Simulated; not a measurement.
# Se4Y4F4, RPBE: a self-consistent calculation at fixed positions

Program: an electronic-structure code (development build), plane waves with its own PAW datasets. The cell is strained, with displaced atoms. It was generated, and needn't be a real material.

## Input

Lengths are in Å, energies in eV and positions fractional. Keys for the starting density, mixing and convergence are left out.

```yaml
crystal:
  lattice:
    - [9.835367, -0.089071, 0.058445]
    - [-0.056739, 6.283632, 0.020827]
    - [0.024057, 0.013458, 4.045544]
  atoms:
    - { symbol: Se, position: [0.423937, 0.231803, 0.232383] }
    - { symbol: Se, position: [0.57977, 0.760761, 0.730825] }
    - { symbol: Se, position: [0.916851, 0.278981, 0.240578] }
    - { symbol: Se, position: [0.07493, 0.747204, 0.754684] }
    - { symbol: "Y", position: [0.163943, 0.047628, 0.26617] }
    - { symbol: "Y", position: [0.842806, 0.967287, 0.744724] }
    - { symbol: "Y", position: [0.663378, 0.471344, 0.24398] }
    - { symbol: "Y", position: [0.339138, 0.538129, 0.753265] }
    - { symbol: F, position: [0.473369, 0.107404, 0.767399] }
    - { symbol: F, position: [0.527847, 0.901674, 0.249964] }
    - { symbol: F, position: [0.973171, 0.400615, 0.765606] }
    - { symbol: F, position: [0.025918, 0.590412, 0.271378] }
kpoints:
  mp_grid: { grid: [2, 3, 5], shift: [0.0, 0.5, 0.5] }
magnetization:
  spin_polarized: false
scf:
  occupations: { method: fermi_dirac, width: 0.136 }
  lower_state_search: "off"
hamiltonian:
  pseudopotentials: { kind: paw }
  xc: rpbe
basis:
  ecutwfc: 420
```

## Result

- Free energy: -40565.1127 eV per cell, -3380.4261 eV per atom (its zero depends on the PAW datasets)
- Energy extrapolated to zero smearing: -40564.9914 eV per cell
- Valence electrons: 136
- k-points at the start of the run: 16
- Spin: not polarised

Electrons near each atom are the smooth valence density's integral over a sphere (radii in Å: Se 1.40, Y 1.40, F 0.96). The spheres may overlap, only waves up to 11 Å⁻¹ are summed, and the values aren't ionic charges.

| Atom | Electrons |
|---|---|
| Se 1 | 15.15 |
| Se 2 | 15.15 |
| Se 3 | 15.16 |
| Se 4 | 15.13 |
| Y 5 | 8.83 |
| Y 6 | 8.86 |
| Y 7 | 8.86 |
| Y 8 | 8.83 |
| F 9 | 6.69 |
| F 10 | 6.69 |
| F 11 | 6.70 |
| F 12 | 6.70 |

Long-wave Fourier components of the smooth valence density, as its integral over the cell times exp(-iG·r), in electrons:

| h k l | d, Å | Re | Im |
|---|---|---|---|
| 1 0 0 | 9.834 | 0.06 | 0.98 |
| 0 1 0 | 6.283 | -0.79 | -0.60 |
| 1 -1 0 | 5.338 | -7.81 | -1.56 |
| 1 1 0 | 5.251 | -9.07 | -1.46 |
| 2 0 0 | 4.917 | 40.9 | 0.76 |
| 0 0 1 | 4.045 | 0.91 | 0.01 |
| 2 -1 0 | 3.907 | -41.3 | -1.68 |
| 2 1 0 | 3.838 | 40.9 | -0.52 |
| 1 0 1 | 3.757 | -0.08 | 0.14 |
| 1 0 -1 | 3.725 | -0.86 | -1.23 |
| 0 1 1 | 3.412 | -39.3 | -2.45 |
| 0 1 -1 | 3.391 | 38.1 | -5.56 |
| 3 0 0 | 3.278 | -0.34 | 0.84 |
| 1 -1 1 | 3.225 | -18.1 | 0.76 |

This state isn't known to be the ground state.
